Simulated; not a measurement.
# Br5Cr2Cs2, revPBE: a self-consistent calculation at fixed positions

Program: an electronic-structure code (development build), plane waves with its own PAW datasets. The cell is a crystal's, with a point defect. It was generated, and needn't be a real material.

## Input

Lengths are in Å, energies in eV and positions fractional. Keys for the starting density, mixing and convergence are left out.

```yaml
crystal:
  lattice:
    - [3.783409, 6.569343, 0.026924]
    - [-3.833165, 6.59807, 0.025133]
    - [0.001535, 0.02577, 6.594886]
  atoms:
    - { symbol: Br, position: [0.176986, 0.688066, 0.239563] }
    - { symbol: Br, position: [0.327114, 0.844715, 0.775479] }
    - { symbol: Br, position: [0.842331, 0.307405, 0.772829] }
    - { symbol: Br, position: [0.682027, 0.162589, 0.262086] }
    - { symbol: Br, position: [0.823079, 0.872629, 0.79425] }
    - { symbol: Cr, position: [0.010189, 0.017237, 0.987385] }
    - { symbol: Cr, position: [0.979742, 0.00473, 0.506771] }
    - { symbol: Cs, position: [0.315852, 0.330375, 0.748535] }
    - { symbol: Cs, position: [0.701201, 0.619071, 0.260715] }
kpoints:
  mp_grid: { grid: [3, 3, 3], shift: [0.0, 0.5, 0.0] }
magnetization:
  spin_polarized: false
scf:
  occupations: { method: fermi_dirac }
  lower_state_search: "off"
hamiltonian:
  pseudopotentials: { kind: paw }
  xc: revpbe
total_charge: 1
basis:
  ecutwfc: 420
```

## Result

- Free energy: -32065.3337 eV per cell, -3562.8149 eV per atom (its zero depends on the PAW datasets)
- Energy extrapolated to zero smearing: -32065.0289 eV per cell
- Valence electrons: 80
- k-points at the start of the run: 14
- Spin: not polarised

Electrons near each atom are the smooth valence density's integral over a sphere (radii in Å: Br 1.40, Cr 1.40, Cs 1.40). The spheres may overlap, only waves up to 11 Å⁻¹ are summed, and the values aren't ionic charges.

| Atom | Electrons |
|---|---|
| Br 1 | 6.04 |
| Br 2 | 6.06 |
| Br 3 | 6.13 |
| Br 4 | 6.06 |
| Br 5 | 6.06 |
| Cr 6 | 13.05 |
| Cr 7 | 12.81 |
| Cs 8 | 6.68 |
| Cs 9 | 6.67 |

Long-wave Fourier components of the smooth valence density, as its integral over the cell times exp(-iG·r), in electrons:

| h k l | d, Å | Re | Im |
|---|---|---|---|
| 0 1 0 | 6.614 | 22.9 | 1.03 |
| 0 0 1 | 6.595 | 2.78 | 7.14 |
| 1 1 0 | 6.583 | 29.4 | 3.33 |
| 1 0 0 | 6.571 | 23.4 | 6.14 |
| 0 1 1 | 4.678 | 7.21 | 6.93 |
| 1 1 1 | 4.678 | 2.74 | -4.92 |
| 1 0 1 | 4.665 | 7.46 | 1.22 |
| 0 1 -1 | 4.662 | -5.17 | -5.91 |
| 1 0 -1 | 4.645 | -5.23 | -5.25 |
| 1 1 -1 | 4.641 | -1.95 | -0.81 |
| 1 2 0 | 3.815 | 25.8 | 1.44 |
| 1 -1 0 | 3.808 | 16.9 | 2.26 |
| 2 1 0 | 3.790 | 25.1 | 0.70 |
| 1 2 1 | 3.312 | 0.02 | -4.81 |

This state isn't known to be the ground state.
